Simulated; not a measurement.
# O2RbRe, a composed functional: a self-consistent calculation at fixed positions

Program: an electronic-structure code (development build), plane waves with its own PAW datasets. The cell is a known structure type with other elements put in, then strained and with its atoms displaced. It was generated, and needn't be a real material.

## Input

Lengths are in Å, energies in eV and positions fractional. Keys for the starting density, mixing and convergence are left out.

```yaml
crystal:
  lattice:
    - [1.703712, 2.957941, -0.001012]
    - [-1.714715, 2.964294, -0.004753]
    - [0.01045, -1.980109, 6.198493]
  atoms:
    - { symbol: O, position: [0.212888, 0.219045, 0.656626] }
    - { symbol: O, position: [0.788855, 0.767271, 0.338943] }
    - { symbol: Rb, position: [0.996598, 0.994999, 0.000797] }
    - { symbol: Re, position: [0.515248, 0.497894, 0.497499] }
kpoints:
  mp_grid: { grid: [6, 6, 3], shift: [0.0, 0.0, 0.5] }
magnetization:
  spin_polarized: false
scf:
  occupations: { method: fermi_dirac, width: 0.0253 }
  lower_state_search: "off"
hamiltonian:
  pseudopotentials: { kind: paw }
  xc: { exchange: { slater: 0.15, pbe: 0.85 }, correlation: lda }
basis:
  ecutwfc: 420
```

## Result

- Free energy: -15334.5622 eV per cell, -3833.6406 eV per atom (its zero depends on the PAW datasets)
- Energy extrapolated to zero smearing: -15334.5518 eV per cell
- Valence electrons: 36
- k-points at the start of the run: 56
- Spin: not polarised

Electrons near each atom are the smooth valence density's integral over a sphere (radii in Å: O 0.95, Rb 1.40, Re 1.40). The spheres may overlap, only waves up to 11 Å⁻¹ are summed, and the values aren't ionic charges.

| Atom | Electrons |
|---|---|
| O 1 | 5.65 |
| O 2 | 5.65 |
| Rb 3 | 7.54 |
| Re 4 | 13.44 |

Long-wave Fourier components of the smooth valence density, as its integral over the cell times exp(-iG·r), in electrons:

| h k l | d, Å | Re | Im |
|---|---|---|---|
| 0 0 1 | 6.197 | -11.7 | -0.32 |
| 0 0 2 | 3.098 | 8.70 | 0.11 |
| 0 1 0 | 2.927 | -2.68 | 0.08 |
| 1 1 -1 | 2.925 | -2.37 | 1.06 |
| 1 0 0 | 2.920 | -1.88 | 0.84 |
| 0 1 -1 | 2.827 | 3.71 | -0.11 |
| 1 1 0 | 2.820 | 3.55 | -0.74 |
| 1 0 -1 | 2.816 | 3.35 | -0.61 |
| 1 1 -2 | 2.499 | 15.4 | -0.50 |
| 0 1 1 | 2.497 | 15.6 | 0.61 |
| 1 0 1 | 2.495 | 15.1 | -0.43 |
| 0 1 -2 | 2.321 | 2.80 | 0.32 |
| 1 1 1 | 2.314 | 2.67 | 0.85 |
| 1 0 -2 | 2.313 | 2.47 | 0.66 |

This state isn't known to be the ground state.
